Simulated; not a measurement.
# Ge2Nd2Co5BLa, a composed functional: a self-consistent calculation at fixed positions

Program: an electronic-structure code (development build), plane waves with its own PAW datasets. The cell is a stack of two films. It was generated, and needn't be a real material.

## Input

Lengths are in Å, energies in eV and positions fractional. Keys for the starting density, mixing and convergence are left out.

```yaml
crystal:
  lattice:
    - [3.885859, 0.173288, -0.065205]
    - [0.173288, 4.190846, 0.041924]
    - [-0.18024, 0.115887, 11.182495]
  atoms:
    - { symbol: Ge, position: [0.946826, 0.574136, 0.193285], spin: 0.0 }
    - { symbol: Ge, position: [0.414566, 0.076003, 0.42293], spin: 0.0 }
    - { symbol: Nd, position: [0.930832, 0.551786, 0.494576], spin: 3.0 }
    - { symbol: Nd, position: [0.395418, 0.057805, 0.126748], spin: -3.0 }
    - { symbol: Co, position: [0.954449, 0.064765, 0.315089], spin: 3.0 }
    - { symbol: Co, position: [0.426787, 0.552556, 0.303183], spin: -3.0 }
    - { symbol: B, position: [0.98454, 0.346952, 0.889305], spin: 0.0 }
    - { symbol: Co, position: [0.976698, 0.864999, 0.886624], spin: 3.0 }
    - { symbol: Co, position: [0.973033, 0.362372, 0.709444], spin: -3.0 }
    - { symbol: Co, position: [0.476073, 0.336289, 0.881331], spin: 3.0 }
    - { symbol: La, position: [0.479723, 0.829749, 0.718943], spin: 0.0 }
kpoints:
  mp_grid: { grid: [5, 4, 2], shift: [0.5, 0.5, 0.5] }
magnetization:
  spin_polarized: true
scf:
  occupations: { method: gaussian, width: 0.0211 }
hamiltonian:
  pseudopotentials: { kind: paw }
  xc: { exchange: rpw86, correlation: lyp }
basis:
  ecutwfc: 420
```

## Result

- Free energy: -55644.8647 eV per cell, -5058.6241 eV per atom (its zero depends on the PAW datasets)
- Energy extrapolated to zero smearing: -55644.8631 eV per cell
- Valence electrons: 155
- k-points at the start of the run: 20
- Spin: collinear
- Total spin moment of the cell: about -0.6 μB

Electrons near each atom are the smooth valence density's integral over a sphere (radii in Å: Ge 1.40, Nd 1.40, Co 1.39, B 1.15, La 1.40). The spheres may overlap, only waves up to 11 Å⁻¹ are summed, and the values aren't ionic charges. The spin moments are the program's own, from other spheres that don't overlap.

| Atom | Electrons | Spin moment, μB |
|---|---|---|
| Ge 1 | 13.48 | 0.01 |
| Ge 2 | 13.58 | -0.01 |
| Nd 3 | 11.84 | 2.94 |
| Nd 4 | 11.67 | -2.98 |
| Co 5 | 17.21 | -0.33 |
| Co 6 | 17.14 | -0.38 |
| B 7 | 3.15 | 0.01 |
| Co 8 | 16.82 | -0.01 |
| Co 9 | 16.99 | -0.10 |
| Co 10 | 17.08 | 0.15 |
| La 11 | 8.53 | 0.01 |

Long-wave Fourier components of the smooth valence density, as its integral over the cell times exp(-iG·r), in electrons:

| h k l | d, Å | Re | Im |
|---|---|---|---|
| 0 0 1 | 11.176 | -2.44 | -9.81 |
| 0 0 2 | 5.588 | -31.5 | 35.5 |
| 0 1 0 | 4.178 | -6.04 | -10.2 |
| 0 1 1 | 3.943 | 10.7 | -4.10 |
| 0 1 -1 | 3.885 | -3.57 | 7.48 |
| 1 0 0 | 3.874 | 12.9 | -4.18 |
| 0 0 3 | 3.725 | -4.63 | 9.66 |
| 1 0 -1 | 3.700 | 4.44 | -8.12 |
| 1 0 1 | 3.622 | -8.60 | 6.73 |
| 0 1 2 | 3.383 | 17.3 | 13.3 |
| 0 1 -2 | 3.311 | 7.74 | -9.90 |
| 1 0 -2 | 3.236 | -14.4 | 7.09 |
| 1 0 2 | 3.134 | -7.37 | -10.2 |
| 1 1 0 | 2.971 | -3.86 | 4.67 |

This state isn't known to be the ground state. An open f shell has many self-consistent states, and a run often ends in a higher one.
